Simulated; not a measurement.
# Cs2Ag6Se4, r2SCAN: a self-consistent calculation at fixed positions

Program: an electronic-structure code (development build), plane waves with its own PAW datasets. The cell is a known structure type with other elements put in, at an estimated volume, with no exact symmetry. It was generated, and needn't be a real material.

## Input

Lengths are in Å, energies in eV and positions fractional. Keys for the starting density, mixing and convergence are left out.

```yaml
crystal:
  lattice:
    - [-0.02585387, 4.34915249, -0.06307886]
    - [8.56514175, -2.22330932, 0.13948186]
    - [3.4648228, 0.09891899, -8.50751104]
  atoms:
    - { symbol: Cs, position: [0.083052, 0.239281, 0.94581] }
    - { symbol: Cs, position: [0.794174, 0.752303, 0.04507] }
    - { symbol: Ag, position: [0.595763, 0.208929, 0.354445] }
    - { symbol: Ag, position: [0.430387, 0.815741, 0.618774] }
    - { symbol: Se, position: [0.581714, 0.025169, 0.764764] }
    - { symbol: Se, position: [0.42473, 0.929508, 0.19397] }
    - { symbol: Ag, position: [0.062024, 0.15339, 0.645125] }
    - { symbol: Ag, position: [0.921297, 0.859626, 0.405778] }
    - { symbol: Se, position: [0.188614, 0.360019, 0.335235] }
    - { symbol: Se, position: [0.878745, 0.621168, 0.663452] }
    - { symbol: Ag, position: [0.721244, 0.362545, 0.537005] }
    - { symbol: Ag, position: [0.338765, 0.627553, 0.444089] }
kpoints:
  mp_grid: { grid: [4, 3, 2], shift: [0.5, 0.0, 0.0] }
magnetization:
  spin_polarized: false
scf:
  occupations: { method: fermi_dirac, width: 0.0124 }
  lower_state_search: "off"
hamiltonian:
  pseudopotentials: { kind: paw }
  xc: r2scan
basis:
  ecutwfc: 500
```

## Result

- Free energy: -78911.3261 eV per cell, -6575.9438 eV per atom (its zero depends on the PAW datasets)
- Energy extrapolated to zero smearing: -78911.3261 eV per cell
- Valence electrons: 196
- k-points at the start of the run: 12
- Spin: not polarised

Electrons near each atom are the smooth valence density's integral over a sphere (radii in Å: Cs 1.40, Ag 1.40, Se 1.40). The spheres may overlap, only waves up to 11 Å⁻¹ are summed, and the values aren't ionic charges.

| Atom | Electrons |
|---|---|
| Cs 1 | 6.70 |
| Cs 2 | 6.73 |
| Ag 3 | 18.15 |
| Ag 4 | 18.16 |
| Se 5 | 15.41 |
| Se 6 | 15.04 |
| Ag 7 | 18.39 |
| Ag 8 | 18.09 |
| Se 9 | 15.15 |
| Se 10 | 15.09 |
| Ag 11 | 18.14 |
| Ag 12 | 18.05 |

Long-wave Fourier components of the smooth valence density, as the integral over the cell of the density times exp(-iG·r), in electrons:

| h k l | d, Å | Re | Im |
|---|---|---|---|
| 0 0 1 | 8.548 | -78.8 | 1.29 |
| 0 1 0 | 7.960 | 17.9 | 0.45 |
| 0 1 1 | 7.309 | 12.5 | 5.53 |
| 0 1 -1 | 4.986 | 19.2 | -5.13 |
| 0 1 2 | 4.516 | -9.53 | 1.02 |
| 0 0 2 | 4.274 | -2.69 | -3.86 |
| 0 2 1 | 4.252 | 53.1 | 2.65 |
| 1 -1 0 | 4.217 | -21.6 | 11.1 |
| 1 0 0 | 4.171 | -12.7 | 5.34 |
| 0 2 0 | 3.980 | -24.7 | 9.30 |
| 1 0 1 | 3.945 | -14.7 | 7.40 |
| 1 -1 -1 | 3.891 | 8.91 | 3.05 |
| 1 -1 1 | 3.682 | 4.40 | -3.72 |
| 0 2 2 | 3.655 | -30.1 | 3.93 |

This state isn't known to be the ground state.
